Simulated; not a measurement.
# DyAgRb2F6, r2SCAN: a self-consistent calculation at fixed positions

Program: an electronic-structure code (development build), plane waves with its own PAW datasets. The cell is a known structure type with other elements put in, at an estimated volume. It was generated, and needn't be a real material.

## Input

Lengths are in Å, energies in eV and positions fractional. Keys for the starting density, mixing and convergence are left out.

```yaml
crystal:
  lattice:
    - [0.0, 4.53043933, 4.53043933]
    - [4.53043933, 0.0, 4.53043933]
    - [4.53043933, 4.53043933, 0.0]
  atoms:
    - { symbol: Dy, position: [0.0, 0.0, 0.0], spin: 5.0 }
    - { symbol: Ag, position: [0.5, 0.5, 0.5] }
    - { symbol: Rb, position: [0.25, 0.25, 0.25] }
    - { symbol: Rb, position: [0.75, 0.75, 0.75] }
    - { symbol: F, position: [0.757149454, 0.242850546, 0.242850546] }
    - { symbol: F, position: [0.242850546, 0.757149454, 0.757149454] }
    - { symbol: F, position: [0.242850546, 0.757149454, 0.242850546] }
    - { symbol: F, position: [0.757149454, 0.242850546, 0.757149454] }
    - { symbol: F, position: [0.242850546, 0.242850546, 0.757149454] }
    - { symbol: F, position: [0.757149454, 0.757149454, 0.242850546] }
kpoints:
  mp_grid: { grid: [4, 4, 4], shift: [0.0, 0.0, 0.0] }
magnetization:
  spin_polarized: true
scf:
  occupations: { method: fermi_dirac, width: 0.0844 }
hamiltonian:
  pseudopotentials: { kind: paw }
  xc: r2scan
basis:
  ecutwfc: 500
```

## Result

- Free energy: -29650.4802 eV per cell, -2965.0480 eV per atom (its zero depends on the PAW datasets)
- Energy extrapolated to zero smearing: -29650.4800 eV per cell
- Valence electrons: 99
- k-points at the start of the run: 36 (the crystal's symmetry wasn't imposed)
- Spin: collinear
- Total spin moment of the cell: about 5.0 μB

Electrons near each atom are the smooth valence density's integral over a sphere (radii in Å: Dy 1.40, Ag 1.40, Rb 1.40, F 0.96). The spheres may overlap, only waves up to 11 Å⁻¹ are summed, and the values aren't ionic charges. The spin moments are the program's own, from other spheres that don't overlap.

| Atom | Electrons | Spin moment, μB |
|---|---|---|
| Dy 1 | 17.88 | 4.88 |
| Ag 2 | 17.94 | 0.01 |
| Rb 3 | 7.44 | 0.00 |
| Rb 4 | 7.44 | 0.00 |
| F 5 | 6.73 | 0.01 |
| F 6 | 6.73 | 0.01 |
| F 7 | 6.73 | 0.01 |
| F 8 | 6.73 | 0.01 |
| F 9 | 6.73 | 0.01 |
| F 10 | 6.73 | 0.01 |

Long-wave Fourier components of the smooth valence density, as its integral over the cell times exp(-iG·r), in electrons:

| h k l | d, Å | Re | Im |
|---|---|---|---|
| 0 0 1 | 5.231 | 1.80 | 0.00 |
| 0 1 0 | 5.231 | 1.80 | 0.00 |
| 1 0 0 | 5.231 | 1.80 | 0.00 |
| 1 1 1 | 5.231 | 1.80 | 0.00 |
| 0 1 1 | 4.530 | 32.0 | 0.00 |
| 1 0 1 | 4.530 | 32.0 | 0.00 |
| 1 1 0 | 4.530 | 32.0 | 0.00 |
| 0 1 -1 | 3.204 | 24.0 | 0.00 |
| 1 0 -1 | 3.204 | 24.0 | 0.00 |
| 1 1 2 | 3.204 | 24.0 | 0.00 |
| 1 2 1 | 3.204 | 24.0 | 0.00 |
| 1 -1 0 | 3.204 | 24.0 | 0.00 |
| 2 1 1 | 3.204 | 24.0 | 0.00 |
| 0 1 2 | 2.732 | -0.63 | 0.00 |

This state isn't known to be the ground state. An open f shell has many self-consistent states, and a run often ends in a higher one.
